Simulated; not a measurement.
# Cd2Au2S4Cs2, PBE: a self-consistent calculation at fixed positions

Program: an electronic-structure code (development build), plane waves with its own PAW datasets. The cell is strained, with displaced atoms. It was generated, and needn't be a real material.

## Input

Lengths are in Å, energies in eV and positions fractional. Keys for the starting density, mixing and convergence are left out.

```yaml
crystal:
  lattice:
    - [6.380215, 0.075453, 0.002412]
    - [3.109563, -6.791215, -0.011471]
    - [-0.002212, -0.01089, -5.993581]
  atoms:
    - { symbol: Cd, position: [0.741743, 0.985559, 0.496133] }
    - { symbol: Cd, position: [0.259826, 0.996246, 0.506875] }
    - { symbol: Au, position: [0.506942, 0.992872, 0.989522] }
    - { symbol: Au, position: [0.002632, 0.990346, 0.973746] }
    - { symbol: S, position: [0.570793, 0.781638, 0.704066] }
    - { symbol: S, position: [0.892007, 0.226904, 0.735545] }
    - { symbol: S, position: [0.397282, 0.206731, 0.296895] }
    - { symbol: S, position: [0.094788, 0.79646, 0.29335] }
    - { symbol: Cs, position: [0.244481, 0.478819, 0.764907] }
    - { symbol: Cs, position: [0.743403, 0.496592, 0.236668] }
kpoints:
  mp_grid: { grid: [3, 3, 3], shift: [0.0, 0.0, 0.5] }
magnetization:
  spin_polarized: false
scf:
  occupations: { method: fermi_dirac }
  lower_state_search: "off"
hamiltonian:
  pseudopotentials: { kind: paw }
  xc: pbe
basis:
  ecutwfc: 420
```

## Result

- Free energy: -57763.4768 eV per cell, -5776.3477 eV per atom (its zero depends on the PAW datasets)
- Energy extrapolated to zero smearing: -57763.4768 eV per cell
- Valence electrons: 120
- k-points at the start of the run: 14
- Spin: not polarised

Electrons near each atom are the smooth valence density's integral over a sphere (radii in Å: Cd 1.40, Au 1.40, S 1.32, Cs 1.40). The spheres may overlap, only waves up to 11 Å⁻¹ are summed, and the values aren't ionic charges.

| Atom | Electrons |
|---|---|
| Cd 1 | 18.85 |
| Cd 2 | 18.99 |
| Au 3 | 17.99 |
| Au 4 | 18.10 |
| S 5 | 5.59 |
| S 6 | 5.55 |
| S 7 | 5.48 |
| S 8 | 5.47 |
| Cs 9 | 6.70 |
| Cs 10 | 6.70 |

Long-wave Fourier components of the smooth valence density, as its integral over the cell times exp(-iG·r), in electrons:

| h k l | d, Å | Re | Im |
|---|---|---|---|
| 0 1 0 | 6.827 | 61.4 | 2.71 |
| 0 0 1 | 5.994 | -5.96 | 4.36 |
| 1 0 0 | 5.832 | -2.47 | -0.06 |
| 1 1 0 | 5.728 | -3.26 | -0.71 |
| 0 1 1 | 4.512 | -3.95 | 1.91 |
| 0 1 -1 | 4.496 | -5.23 | -4.05 |
| 1 0 -1 | 4.184 | 0.28 | -0.37 |
| 1 0 1 | 4.175 | 4.58 | 2.22 |
| 1 1 1 | 4.143 | 5.04 | 1.59 |
| 1 1 -1 | 4.139 | 1.21 | -0.47 |
| 1 -1 0 | 3.747 | -0.92 | -0.01 |
| 1 2 0 | 3.664 | -2.60 | 1.52 |
| 0 2 0 | 3.414 | 50.4 | 7.63 |
| 2 1 0 | 3.189 | 14.9 | 0.92 |

This state isn't known to be the ground state.
